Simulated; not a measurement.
# Fe2Tl8Lu4, r2SCAN: a self-consistent calculation at fixed positions

Program: an electronic-structure code (development build), plane waves with its own PAW datasets. The cell is a known structure type with other elements put in, at an estimated volume. It was generated, and needn't be a real material.

## Input

Lengths are in Å, energies in eV and positions fractional. Keys for the starting density, mixing and convergence are left out.

```yaml
crystal:
  lattice:
    - [0.0, 5.907905, 5.907905]
    - [5.907905, 0.0, 5.907905]
    - [5.907905, 5.907905, 0.0]
  atoms:
    - { symbol: Fe, position: [0.0, 0.0, 0.0] }
    - { symbol: Fe, position: [0.25, 0.25, 0.25] }
    - { symbol: Tl, position: [0.376, 0.376, 0.376] }
    - { symbol: Tl, position: [0.378, 0.874, 0.874] }
    - { symbol: Tl, position: [0.376, 0.376, 0.872] }
    - { symbol: Tl, position: [0.874, 0.378, 0.874] }
    - { symbol: Tl, position: [0.872, 0.376, 0.376] }
    - { symbol: Tl, position: [0.874, 0.874, 0.874] }
    - { symbol: Tl, position: [0.376, 0.872, 0.376] }
    - { symbol: Tl, position: [0.874, 0.874, 0.378] }
    - { symbol: Lu, position: [0.625, 0.625, 0.625] }
    - { symbol: Lu, position: [0.125, 0.625, 0.625] }
    - { symbol: Lu, position: [0.625, 0.625, 0.125] }
    - { symbol: Lu, position: [0.625, 0.125, 0.625] }
kpoints:
  mp_grid: { grid: [3, 3, 3], shift: [0.0, 0.0, 0.0] }
magnetization:
  spin_polarized: false
scf:
  occupations: { method: fermi_dirac }
  lower_state_search: "off"
hamiltonian:
  pseudopotentials: { kind: paw }
  xc: r2scan
basis:
  ecutwfc: 500
```

## Result

- Free energy: -159604.4853 eV per cell, -11400.3204 eV per atom (its zero depends on the PAW datasets)
- Energy extrapolated to zero smearing: -159604.1779 eV per cell
- Valence electrons: 236
- k-points at the start of the run: 4
- Spin: not polarised

Electrons near each atom are the smooth valence density's integral over a sphere (radii in Å: Fe 1.40, Tl 1.40, Lu 1.40). The spheres may overlap, only waves up to 11 Å⁻¹ are summed, and the values aren't ionic charges.

| Atom | Electrons |
|---|---|
| Fe 1 | 15.49 |
| Fe 2 | 15.49 |
| Tl 3 | 11.46 |
| Tl 4 | 11.46 |
| Tl 5 | 11.46 |
| Tl 6 | 11.46 |
| Tl 7 | 11.46 |
| Tl 8 | 11.46 |
| Tl 9 | 11.46 |
| Tl 10 | 11.46 |
| Lu 11 | 22.87 |
| Lu 12 | 22.87 |
| Lu 13 | 22.87 |
| Lu 14 | 22.87 |

Long-wave Fourier components of the smooth valence density, as its integral over the cell times exp(-iG·r), in electrons:

| h k l | d, Å | Re | Im |
|---|---|---|---|
| 0 0 1 | 6.822 | -17.9 | 17.9 |
| 0 1 0 | 6.822 | -17.9 | 17.9 |
| 1 0 0 | 6.822 | -17.9 | 17.9 |
| 1 1 1 | 6.822 | -17.9 | -17.9 |
| 0 1 -1 | 4.178 | 26.7 | 0.00 |
| 1 0 -1 | 4.178 | 26.7 | 0.00 |
| 1 1 2 | 4.178 | 26.7 | 0.00 |
| 1 2 1 | 4.178 | 26.7 | 0.00 |
| 1 -1 0 | 4.178 | 26.7 | 0.00 |
| 2 1 1 | 4.178 | 26.7 | 0.00 |
| 0 1 2 | 3.563 | 38.7 | 38.7 |
| 0 2 1 | 3.563 | 38.7 | 38.7 |
| 1 0 2 | 3.563 | 38.7 | 38.7 |
| 1 1 -1 | 3.563 | 38.7 | -38.7 |

This state isn't known to be the ground state.
